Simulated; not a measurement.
# ErIr2Si2, r2SCAN: a self-consistent calculation at fixed positions

Program: an electronic-structure code (development build), plane waves with its own PAW datasets. The cell is a known structure type with other elements put in, at an estimated volume. It was generated, and needn't be a real material.

## Input

Lengths are in Å, energies in eV and positions fractional. Keys for the starting density, mixing and convergence are left out.

```yaml
crystal:
  lattice:
    - [0.0, 4.093341, 0.0]
    - [4.093341, 0.0, 0.0]
    - [2.046671, 2.046671, -4.696995]
  atoms:
    - { symbol: Er, position: [0.0, 0.0, 0.0] }
    - { symbol: Ir, position: [0.75, 0.25, 0.5] }
    - { symbol: Ir, position: [0.25, 0.75, 0.5] }
    - { symbol: Si, position: [0.375, 0.375, 0.25] }
    - { symbol: Si, position: [0.625, 0.625, 0.75] }
kpoints:
  mp_grid: { grid: [5, 5, 4], shift: [0.0, 0.0, 0.0] }
magnetization:
  spin_polarized: false
scf:
  occupations: { method: fermi_dirac }
  lower_state_search: standard
hamiltonian:
  pseudopotentials: { kind: paw }
  xc: r2scan
basis:
  ecutwfc: 500
```

## Result

- Free energy: -37277.7373 eV per cell, -7455.5475 eV per atom (its zero depends on the PAW datasets)
- Energy extrapolated to zero smearing: -37277.5584 eV per cell
- Valence electrons: 64
- k-points at the start of the run: 51 (the crystal's symmetry wasn't imposed)
- Spin: not polarised

Electrons near each atom are the smooth valence density's integral over a sphere (radii in Å: Er 1.40, Ir 1.40, Si 1.40). The spheres may overlap, only waves up to 11 Å⁻¹ are summed, and the values aren't ionic charges.

| Atom | Electrons |
|---|---|
| Er 1 | 20.04 |
| Ir 2 | 16.42 |
| Ir 3 | 16.42 |
| Si 4 | 4.27 |
| Si 5 | 4.27 |

Long-wave Fourier components of the smooth valence density, as its integral over the cell times exp(-iG·r), in electrons:

| h k l | d, Å | Re | Im |
|---|---|---|---|
| 0 0 1 | 4.697 | -8.94 | 0.00 |
| 0 1 1 | 3.753 | 14.0 | 0.00 |
| 1 0 1 | 3.753 | 14.0 | 0.00 |
| 0 1 0 | 3.753 | 14.0 | 0.00 |
| 1 0 0 | 3.753 | 14.0 | 0.00 |
| 1 -1 0 | 2.894 | -3.19 | 0.00 |
| 1 1 1 | 2.894 | -3.18 | 0.00 |
| 0 1 2 | 2.487 | 13.4 | 0.00 |
| 1 0 2 | 2.487 | 13.4 | 0.00 |
| 0 1 -1 | 2.487 | 13.4 | 0.00 |
| 1 0 -1 | 2.487 | 13.4 | 0.00 |
| 1 1 2 | 2.464 | 28.4 | 0.00 |
| 1 -1 1 | 2.464 | 28.4 | 0.00 |
| 1 -1 -1 | 2.464 | 28.4 | 0.00 |

This state isn't known to be the ground state.
